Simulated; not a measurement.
# Tl4S12O4K12, BLYP: a self-consistent calculation at fixed positions

Program: an electronic-structure code (development build), plane waves with its own PAW datasets. The cell is a slab in vacuum. It was generated, and needn't be a real material.

## Input

Lengths are in Å, energies in eV and positions fractional. Keys for the starting density, mixing and convergence are left out.

```yaml
crystal:
  lattice:
    - [8.081772, 0.0, 0.0]
    - [0.754963, -12.367803, 0.0]
    - [0.0, 0.0, 17.30461]
  atoms:
    - { symbol: Tl, position: [0.676086, 0.609208, 0.002986] }
    - { symbol: Tl, position: [0.517186, 0.102426, 0.269149] }
    - { symbol: Tl, position: [0.193956, 0.008003, 0.191122] }
    - { symbol: Tl, position: [0.984511, 0.564101, 0.425433] }
    - { symbol: S, position: [0.903857, 0.479765, 0.090857] }
    - { symbol: S, position: [0.708007, 0.032209, 0.351144] }
    - { symbol: S, position: [0.95548, 0.093234, 0.103182] }
    - { symbol: S, position: [0.815106, 0.67485, 0.346227] }
    - { symbol: S, position: [0.397349, 0.528176, 0.069373] }
    - { symbol: S, position: [0.224338, 0.072268, 0.315654] }
    - { symbol: S, position: [0.483347, 0.078803, 0.128904] }
    - { symbol: S, position: [0.332619, 0.596997, 0.371728] }
    - { symbol: S, position: [0.701594, 0.775249, 0.018109] }
    - { symbol: S, position: [0.539612, 0.331434, 0.260892] }
    - { symbol: S, position: [0.183316, 0.806317, 0.189814] }
    - { symbol: S, position: [0.038005, 0.35896, 0.440706] }
    - { symbol: O, position: [0.569667, 0.776465, 0.184158] }
    - { symbol: O, position: [0.40741, 0.304329, 0.431021] }
    - { symbol: O, position: [0.328037, 0.838074, 0.022956] }
    - { symbol: O, position: [0.187928, 0.394, 0.26508] }
    - { symbol: K, position: [0.644715, 0.562078, 0.221026] }
    - { symbol: K, position: [0.456977, 0.111371, 0.459991] }
    - { symbol: K, position: [0.107927, 0.555733, 0.223674] }
    - { symbol: K, position: [0.920117, 0.109337, 0.484721] }
    - { symbol: K, position: [0.039555, 0.700467, 0.016012] }
    - { symbol: K, position: [0.910916, 0.226971, 0.274743] }
    - { symbol: K, position: [0.763823, 0.908549, 0.17987] }
    - { symbol: K, position: [0.652527, 0.472595, 0.429744] }
    - { symbol: K, position: [0.650183, 0.295544, 0.103786] }
    - { symbol: K, position: [0.458161, 0.824977, 0.346442] }
    - { symbol: K, position: [0.205912, 0.310142, 0.127606] }
    - { symbol: K, position: [0.063609, 0.83358, 0.370101] }
kpoints:
  mp_grid: { grid: [3, 2, 1], shift: [0.5, 0.0, 0.0] }
magnetization:
  spin_polarized: false
scf:
  occupations: { method: fermi_dirac }
  lower_state_search: "off"
hamiltonian:
  pseudopotentials: { kind: paw }
  xc: blyp
basis:
  ecutwfc: 420
```

## Result

- Free energy: -77564.0858 eV per cell, -2423.8777 eV per atom (its zero depends on the PAW datasets)
- Energy extrapolated to zero smearing: -77563.3984 eV per cell
- Valence electrons: 256
- k-points at the start of the run: 4
- Spin: not polarised

Electrons near each atom are the smooth valence density's integral over a sphere (radii in Å: Tl 1.40, S 1.32, O 0.95, K 1.40). The spheres may overlap, only waves up to 11 Å⁻¹ are summed, and the values aren't ionic charges.

| Atom | Electrons |
|---|---|
| Tl 1 | 11.49 |
| Tl 2 | 11.53 |
| Tl 3 | 11.42 |
| Tl 4 | 11.35 |
| S 5 | 5.16 |
| S 6 | 5.48 |
| S 7 | 5.11 |
| S 8 | 5.34 |
| S 9 | 5.04 |
| S 10 | 5.44 |
| S 11 | 5.22 |
| S 12 | 5.07 |
| S 13 | 5.42 |
| S 14 | 5.05 |
| S 15 | 5.09 |
| S 16 | 5.04 |
| O 17 | 5.32 |
| O 18 | 5.28 |
| O 19 | 5.17 |
| O 20 | 5.35 |
| K 21 | 7.86 |
| K 22 | 7.90 |
| K 23 | 7.98 |
| K 24 | 7.79 |
| K 25 | 7.84 |
| K 26 | 7.83 |
| K 27 | 7.91 |
| K 28 | 7.85 |
| K 29 | 7.86 |
| K 30 | 7.83 |
| K 31 | 7.84 |
| K 32 | 7.85 |

Long-wave Fourier components of the smooth valence density, as its integral over the cell times exp(-iG·r), in electrons:

| h k l | d, Å | Re | Im |
|---|---|---|---|
| 0 0 1 | 17.305 | 6.21 | -159 |
| 0 1 0 | 12.368 | -6.14 | 3.97 |
| 0 1 1 | 10.062 | -10.3 | 17.2 |
| 0 1 -1 | 10.062 | 1.11 | 31.7 |
| 0 0 2 | 8.652 | -3.79 | 3.85 |
| 1 0 0 | 8.067 | -4.34 | 4.75 |
| 1 0 1 | 7.311 | -14.2 | 11.4 |
| 1 0 -1 | 7.311 | -1.79 | -0.44 |
| 0 1 2 | 7.090 | -32.8 | 3.70 |
| 0 1 -2 | 7.090 | -17.4 | 20.6 |
| 1 1 0 | 6.953 | -17.8 | -5.57 |
| 1 -1 0 | 6.576 | -5.27 | -19.6 |
| 1 1 1 | 6.452 | 4.23 | -2.53 |
| 1 1 -1 | 6.452 | 3.07 | -25.8 |

This state isn't known to be the ground state.
